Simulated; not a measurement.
# CrLiO2, HSE06: a self-consistent calculation at fixed positions

Program: an electronic-structure code (development build), plane waves with its own PAW datasets. The cell is a known structure type with other elements put in, at an estimated volume. It was generated, and needn't be a real material.

## Input

Lengths are in Å, energies in eV and positions fractional. Keys for the starting density, mixing and convergence are left out.

```yaml
crystal:
  lattice:
    - [3.036204, 0.0, 0.0]
    - [-1.518102, 0.876478, 4.792246]
    - [1.518102, -2.629433, 0.0]
  atoms:
    - { symbol: Cr, position: [0.0, 0.0, 0.0], spin: 3.0 }
    - { symbol: Li, position: [0.5, 0.5, 0.5] }
    - { symbol: O, position: [0.25, 0.75, 0.25] }
    - { symbol: O, position: [0.75, 0.25, 0.75] }
kpoints:
  mp_grid: { grid: [4, 2, 4], shift: [0, 0, 0] }
magnetization:
  spin_polarized: true
scf:
  occupations: { method: methfessel_paxton, width: 0.0253 }
hamiltonian:
  pseudopotentials: { kind: paw }
  xc: hse06
basis:
  ecutwfc: 420
```

## Result

The hybrid ran on the mesh above. Its free energy and density were then corrected to a 7×4×7 mesh, by adding the change that a PBE run showed between the two meshes.

- Free energy: -4719.4427 eV per cell, -1179.8607 eV per atom (its zero depends on the PAW datasets)
- Valence electrons: 29
- k-points at the start of the run: 14
- Spin: collinear
- Total spin moment of the cell: about 3.0 μB

Electrons near each atom are the smooth valence density's integral over a sphere (radii in Å: Cr 1.40, Li 1.40, O 0.95). The spheres may overlap, only waves up to 11 Å⁻¹ are summed, and the values aren't ionic charges. The spin moments are the program's own, from other spheres that don't overlap.

| Atom | Electrons | Spin moment, μB |
|---|---|---|
| Cr 1 | 13.34 | 2.62 |
| Li 2 | 3.30 | 0.00 |
| O 3 | 5.69 | -0.02 |
| O 4 | 5.69 | -0.02 |

Long-wave Fourier components of the smooth valence density, as its integral over the cell times exp(-iG·r), in electrons:

| h k l | d, Å | Re | Im |
|---|---|---|---|
| 0 1 0 | 4.792 | 9.15 | 0.00 |
| 1 0 0 | 2.587 | 6.61 | 0.00 |
| 1 -1 1 | 2.587 | 6.61 | 0.00 |
| 0 0 1 | 2.587 | 6.61 | 0.00 |
| 1 -1 0 | 2.469 | 1.97 | 0.00 |
| 0 1 -1 | 2.469 | 1.97 | 0.00 |
| 1 0 1 | 2.469 | 1.97 | 0.00 |
| 0 2 0 | 2.396 | 2.03 | 0.00 |
| 1 1 0 | 2.122 | 15.1 | 0.00 |
| 1 -2 1 | 2.122 | 15.1 | 0.00 |
| 0 1 1 | 2.122 | 15.1 | 0.00 |
| 1 -2 0 | 1.940 | 4.93 | 0.00 |
| 0 2 -1 | 1.940 | 4.93 | 0.00 |
| 1 1 1 | 1.940 | 4.94 | 0.00 |

This state isn't known to be the ground state. A hybrid can settle in a wrong state on a partly filled d or f shell, so these values are doubtful.
